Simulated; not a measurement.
# CuBr2, a composed functional: a self-consistent calculation at fixed positions

Program: an electronic-structure code (development build), plane waves with its own PAW datasets. The cell is a known structure type with other elements put in, at an estimated volume. It was generated, and needn't be a real material.

## Input

Lengths are in Å, energies in eV and positions fractional. Keys for the starting density, mixing and convergence are left out.

```yaml
crystal:
  lattice:
    - [1.892132, 3.277266, 0.0]
    - [-1.892132, 3.277266, 0.0]
    - [0.0, 0.0, 6.262104]
  atoms:
    - { symbol: Cu, position: [0.0, 0.0, 0.0], spin: 1.0 }
    - { symbol: Br, position: [0.33333, 0.33334, 0.25], spin: 0.0 }
    - { symbol: Br, position: [0.66667, 0.66666, 0.75], spin: 0.0 }
kpoints:
  mp_grid: { grid: [6, 6, 3], shift: [0, 0, 0] }
magnetization:
  spin_polarized: true
scf:
  occupations: { method: gaussian, width: 0.0368 }
hamiltonian:
  pseudopotentials: { kind: paw }
  xc:
    exchange: pbe
    correlation: pbe
    exx: [{ coeff: 0.235, omega: 0.706 }, { coeff: 0.036 }]
basis:
  ecutwfc: 420
```

## Result

- Free energy: -12194.3693 eV per cell, -4064.7898 eV per atom (its zero depends on the PAW datasets)
- Energy extrapolated to zero smearing: -12194.3693 eV per cell
- Valence electrons: 33
- k-points at the start of the run: 17
- Spin: collinear
- Total spin moment of the cell: about 1.0 μB

Electrons near each atom are the smooth valence density's integral over a sphere (radii in Å: Cu 1.40, Br 1.40). The spheres may overlap, only waves up to 11 Å⁻¹ are summed, and the values aren't ionic charges. The spin moments are the program's own, from other spheres that don't overlap.

| Atom | Electrons | Spin moment, μB |
|---|---|---|
| Cu 1 | 18.04 | 0.56 |
| Br 2 | 6.02 | 0.18 |
| Br 3 | 6.02 | 0.18 |

Long-wave Fourier components of the smooth valence density, as the integral over the cell of the density times exp(-iG·r), in electrons:

| h k l | d, Å | Re | Im |
|---|---|---|---|
| 0 0 1 | 6.262 | 17.6 | 0.00 |
| 1 0 0 | 3.277 | 11.7 | 0.00 |
| 0 1 0 | 3.277 | 11.7 | 0.00 |
| 1 1 0 | 3.277 | 11.7 | 0.00 |
| 0 0 2 | 3.131 | 8.61 | 0.00 |
| 1 0 1 | 2.904 | 9.64 | 0.00 |
| 1 0 -1 | 2.904 | 18.9 | 0.00 |
| 0 1 1 | 2.904 | 9.61 | 0.00 |
| 0 1 -1 | 2.904 | 18.8 | 0.00 |
| 1 1 1 | 2.904 | 18.8 | 0.00 |
| 1 1 -1 | 2.904 | 9.61 | 0.00 |
| 0 1 2 | 2.264 | 13.8 | 0.00 |
| 0 1 -2 | 2.264 | 13.8 | 0.00 |
| 1 0 2 | 2.264 | 13.7 | 0.00 |

This state isn't known to be the ground state.
